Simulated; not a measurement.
# Sr16Bi8, a composed functional: a self-consistent calculation at fixed positions

Program: an electronic-structure code (development build), plane waves with its own PAW datasets. The cell is disordered. It was generated, and needn't be a real material.

## Input

Lengths are in Å, energies in eV and positions fractional. Keys for the starting density, mixing and convergence are left out.

```yaml
crystal:
  lattice:
    - [10.331562, -1.12234, -0.500042]
    - [0.216815, 9.93463, 0.881198]
    - [0.182065, -0.151399, 8.713771]
  atoms:
    - { symbol: Sr, position: [0.589744, 0.580757, 0.897331] }
    - { symbol: Sr, position: [0.623339, 0.385944, 0.596964] }
    - { symbol: Sr, position: [0.131759, 0.623833, 0.771621] }
    - { symbol: Sr, position: [0.950745, 0.412025, 0.047909] }
    - { symbol: Sr, position: [0.573393, 0.731906, 0.52094] }
    - { symbol: Sr, position: [0.353385, 0.921184, 0.30834] }
    - { symbol: Sr, position: [0.135765, 0.910059, 0.993996] }
    - { symbol: Sr, position: [0.808253, 0.119925, 0.891089] }
    - { symbol: Sr, position: [0.474975, 0.240192, 0.958501] }
    - { symbol: Sr, position: [0.642592, 0.081753, 0.444805] }
    - { symbol: Sr, position: [0.814099, 0.605707, 0.315719] }
    - { symbol: Sr, position: [0.192767, 0.20651, 0.196098] }
    - { symbol: Sr, position: [0.345443, 0.023611, 0.680525] }
    - { symbol: Sr, position: [0.537906, 0.89995, 0.987738] }
    - { symbol: Sr, position: [0.990763, 0.334229, 0.461178] }
    - { symbol: Sr, position: [0.145823, 0.632266, 0.274509] }
    - { symbol: Bi, position: [0.313179, 0.490842, 0.03928] }
    - { symbol: Bi, position: [0.543362, 0.435129, 0.237855] }
    - { symbol: Bi, position: [0.102435, 0.181764, 0.771969] }
    - { symbol: Bi, position: [0.838701, 0.8966, 0.642797] }
    - { symbol: Bi, position: [0.090808, 0.863845, 0.505979] }
    - { symbol: Bi, position: [0.338683, 0.491695, 0.521519] }
    - { symbol: Bi, position: [0.859166, 0.747844, 0.951338] }
    - { symbol: Bi, position: [0.797476, 0.923339, 0.208737] }
kpoints:
  mp_grid: { grid: [2, 2, 2], shift: [0.5, 0.0, 0.5] }
magnetization:
  spin_polarized: false
scf:
  occupations: { method: fermi_dirac }
  lower_state_search: "off"
hamiltonian:
  pseudopotentials: { kind: paw }
  xc:
    exchange: { pbe: { weight: 1.0, kappa: 0.87, mu: 0.1839 } }
    correlation: lyp
basis:
  ecutwfc: 420
```

## Result

- Free energy: -154925.4032 eV per cell, -6455.2251 eV per atom (its zero depends on the PAW datasets)
- Energy extrapolated to zero smearing: -154925.0206 eV per cell
- Valence electrons: 280
- k-points at the start of the run: 4
- Spin: not polarised

Electrons near each atom are the smooth valence density's integral over a sphere (radii in Å: Sr 1.40, Bi 1.40). The spheres may overlap, only waves up to 11 Å⁻¹ are summed, and the values aren't ionic charges.

| Atom | Electrons |
|---|---|
| Sr 1 | 8.16 |
| Sr 2 | 8.13 |
| Sr 3 | 8.05 |
| Sr 4 | 8.08 |
| Sr 5 | 8.13 |
| Sr 6 | 8.16 |
| Sr 7 | 8.12 |
| Sr 8 | 8.10 |
| Sr 9 | 8.11 |
| Sr 10 | 8.10 |
| Sr 11 | 8.14 |
| Sr 12 | 8.08 |
| Sr 13 | 8.10 |
| Sr 14 | 8.11 |
| Sr 15 | 8.06 |
| Sr 16 | 8.17 |
| Bi 17 | 13.06 |
| Bi 18 | 12.98 |
| Bi 19 | 12.98 |
| Bi 20 | 12.95 |
| Bi 21 | 12.99 |
| Bi 22 | 12.94 |
| Bi 23 | 13.02 |
| Bi 24 | 12.98 |

Long-wave Fourier components of the smooth valence density, as its integral over the cell times exp(-iG·r), in electrons:

| h k l | d, Å | Re | Im |
|---|---|---|---|
| 1 0 0 | 10.360 | 6.04 | -1.78 |
| 0 1 0 | 9.911 | -0.82 | 17.9 |
| 0 0 1 | 8.693 | 4.88 | -3.44 |
| 1 -1 0 | 7.501 | 38.4 | 3.89 |
| 1 1 0 | 6.865 | 5.45 | 29.1 |
| 0 1 1 | 6.773 | -0.49 | 11.9 |
| 1 0 -1 | 6.723 | 0.20 | -8.57 |
| 1 0 1 | 6.598 | 4.13 | 14.0 |
| 0 1 -1 | 6.321 | -9.61 | -22.8 |
| 1 -1 -1 | 5.875 | 11.4 | -7.10 |
| 1 -1 1 | 5.501 | 5.46 | 9.04 |
| 1 1 1 | 5.483 | -10.2 | 7.54 |
| 1 1 -1 | 5.297 | -21.6 | 0.40 |
| 2 0 0 | 5.180 | -4.11 | -5.52 |

This state isn't known to be the ground state.
